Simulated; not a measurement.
# BCeRh3, PBE: a self-consistent calculation at fixed positions

Program: an electronic-structure code (development build), plane waves with its own PAW datasets. The cell matches entry 1511033 of the Crystallography Open Database, at 1.026 times its volume per atom.

## Input

Lengths are in Å, energies in eV and positions fractional. Keys for the starting density, mixing and convergence are left out.

```yaml
crystal:
  lattice:
    - [4.24945077, 0.0, 0.0]
    - [0.0, 4.24945077, 0.0]
    - [0.0, 0.0, 4.24945077]
  atoms:
    - { symbol: B, position: [0.5, 0.5, 0.5], spin: 1.2 }
    - { symbol: Ce, position: [0.0, 0.0, 0.0], spin: 1.2 }
    - { symbol: Rh, position: [0.0, 0.5, 0.5], spin: 1.2 }
    - { symbol: Rh, position: [0.5, 0.0, 0.5], spin: 1.2 }
    - { symbol: Rh, position: [0.5, 0.5, 0.0], spin: 1.2 }
kpoints:
  mp_grid: { grid: [4, 4, 4], shift: [0.5, 0.5, 0.5] }
magnetization:
  spin_polarized: true
scf:
  occupations: { method: fermi_dirac }
  lower_state_search: "off"
hamiltonian:
  pseudopotentials: { kind: paw }
  xc: pbe
basis:
  ecutwfc: 420
```

## Result

- Free energy: -25944.0328 eV per cell, -5188.8066 eV per atom (its zero depends on the PAW datasets)
- Valence electrons: 66
- Spin: collinear
- Total spin moment of the cell: about 0.1 μB

Electrons near each atom are the smooth valence density's integral over a sphere (radii in Å: B 1.15, Ce 1.40, Rh 1.40). The spheres may overlap, only waves up to 11 Å⁻¹ are summed, and the values aren't ionic charges. The spin moments are the program's own, from other spheres that don't overlap.

| Atom | Electrons | Spin moment, μB |
|---|---|---|
| B 1 | 3.28 | 0.00 |
| Ce 2 | 9.41 | 0.18 |
| Rh 3 | 16.43 | -0.01 |
| Rh 4 | 16.43 | -0.01 |
| Rh 5 | 16.43 | -0.01 |

Long-wave Fourier components of the smooth valence density, as its integral over the cell times exp(-iG·r), in electrons:

| h k l | d, Å | Re | Im |
|---|---|---|---|
| 0 0 1 | 4.250 | -8.18 | 0.00 |
| 0 1 0 | 4.250 | -8.18 | 0.00 |
| 1 0 0 | 4.250 | -8.18 | 0.00 |
| 0 1 1 | 3.005 | -4.87 | 0.00 |
| 0 1 -1 | 3.005 | -4.87 | 0.00 |
| 1 0 1 | 3.005 | -4.87 | 0.00 |
| 1 0 -1 | 3.005 | -4.87 | 0.00 |
| 1 1 0 | 3.005 | -4.87 | 0.00 |
| 1 -1 0 | 3.005 | -4.87 | 0.00 |
| 1 1 1 | 2.453 | 28.3 | 0.00 |
| 1 1 -1 | 2.453 | 28.3 | 0.00 |
| 1 -1 1 | 2.453 | 28.3 | 0.00 |
| 1 -1 -1 | 2.453 | 28.3 | 0.00 |
| 0 0 2 | 2.125 | 24.3 | 0.00 |

This state isn't known to be the ground state. An open f shell has many self-consistent states, and a run often ends in a higher one.
